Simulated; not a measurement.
# SONC2H7, r2SCAN: a self-consistent calculation at fixed positions

Program: an electronic-structure code (development build), plane waves with its own PAW datasets. The system is an isolated atom, molecule or cluster in a periodic box.

## Input

Lengths are in Å, energies in eV and positions fractional. Keys for the starting density, mixing and convergence are left out.

```yaml
crystal:
  lattice:
    - [13.473276, 0.0, 0.0]
    - [0.0, 15.272574, 0.0]
    - [0.0, 0.0, 14.682873]
  atoms:
    - { symbol: S, position: [0.60941134, 0.571048558, 0.356539942] }
    - { symbol: O, position: [0.611450793, 0.53235369, 0.467748781] }
    - { symbol: "N", position: [0.520932415, 0.550946663, 0.497699155] }
    - { symbol: C, position: [0.467510709, 0.465772811, 0.505886849] }
    - { symbol: C, position: [0.511554, 0.409218336, 0.571583377] }
    - { symbol: H, position: [0.575618231, 0.657226684, 0.377225724] }
    - { symbol: H, position: [0.532219522, 0.57252653, 0.566741712] }
    - { symbol: H, position: [0.388549207, 0.481517639, 0.523981468] }
    - { symbol: H, position: [0.474763766, 0.442057999, 0.439976344] }
    - { symbol: H, position: [0.492503908, 0.42938622, 0.643460058] }
    - { symbol: H, position: [0.59554773, 0.411879106, 0.565776244] }
    - { symbol: H, position: [0.493036067, 0.342773316, 0.562498944] }
kpoints:
  mp_grid: { grid: [1, 1, 1], shift: [0.0, 0.0, 0.0] }
magnetization:
  spin_polarized: false
scf:
  occupations: { method: fixed }
  lower_state_search: "off"
hamiltonian:
  pseudopotentials: { kind: paw }
  xc: r2scan
basis:
  ecutwfc: 500
```

## Result

- Free energy: -2471.3382 eV per cell, -205.9448 eV per atom (its zero depends on the PAW datasets)
- Valence electrons: 32
- k-points at the start of the run: 1
- Spin: not polarised

Electrons near each atom are the smooth valence density's integral over a sphere (radii in Å: S 1.32, O 0.95, N 1.02, C 1.06, H 0.66). The spheres may overlap, only waves up to 11 Å⁻¹ are summed, and the values aren't ionic charges.

| Atom | Electrons |
|---|---|
| S 1 | 5.61 |
| O 2 | 5.96 |
| N 3 | 5.67 |
| C 4 | 4.88 |
| C 5 | 4.76 |
| H 6 | 0.69 |
| H 7 | 0.88 |
| H 8 | 0.85 |
| H 9 | 0.96 |
| H 10 | 0.84 |
| H 11 | 0.83 |
| H 12 | 0.93 |

Long-wave Fourier components of the smooth valence density, as its integral over the cell times exp(-iG·r), in electrons:

| h k l | d, Å | Re | Im |
|---|---|---|---|
| 0 1 0 | 15.273 | -28.4 | 1.34 |
| 0 0 1 | 14.683 | -27.6 | -3.02 |
| 1 0 0 | 13.473 | -27.7 | 7.96 |
| 0 1 1 | 10.585 | 28.9 | 2.14 |
| 0 1 -1 | 10.585 | 20.5 | -3.34 |
| 1 1 0 | 10.104 | 21.8 | -7.50 |
| 1 -1 0 | 10.104 | 27.4 | -6.60 |
| 1 0 1 | 9.927 | 27.7 | -4.58 |
| 1 0 -1 | 9.927 | 20.6 | -7.77 |
| 1 1 1 | 8.323 | -26.0 | 5.69 |
| 1 1 -1 | 8.323 | -12.9 | 5.36 |
| 1 -1 1 | 8.323 | -23.2 | 2.35 |
| 1 -1 -1 | 8.323 | -24.1 | 8.70 |
| 0 2 0 | 7.636 | 19.7 | -2.65 |

This state isn't known to be the ground state.
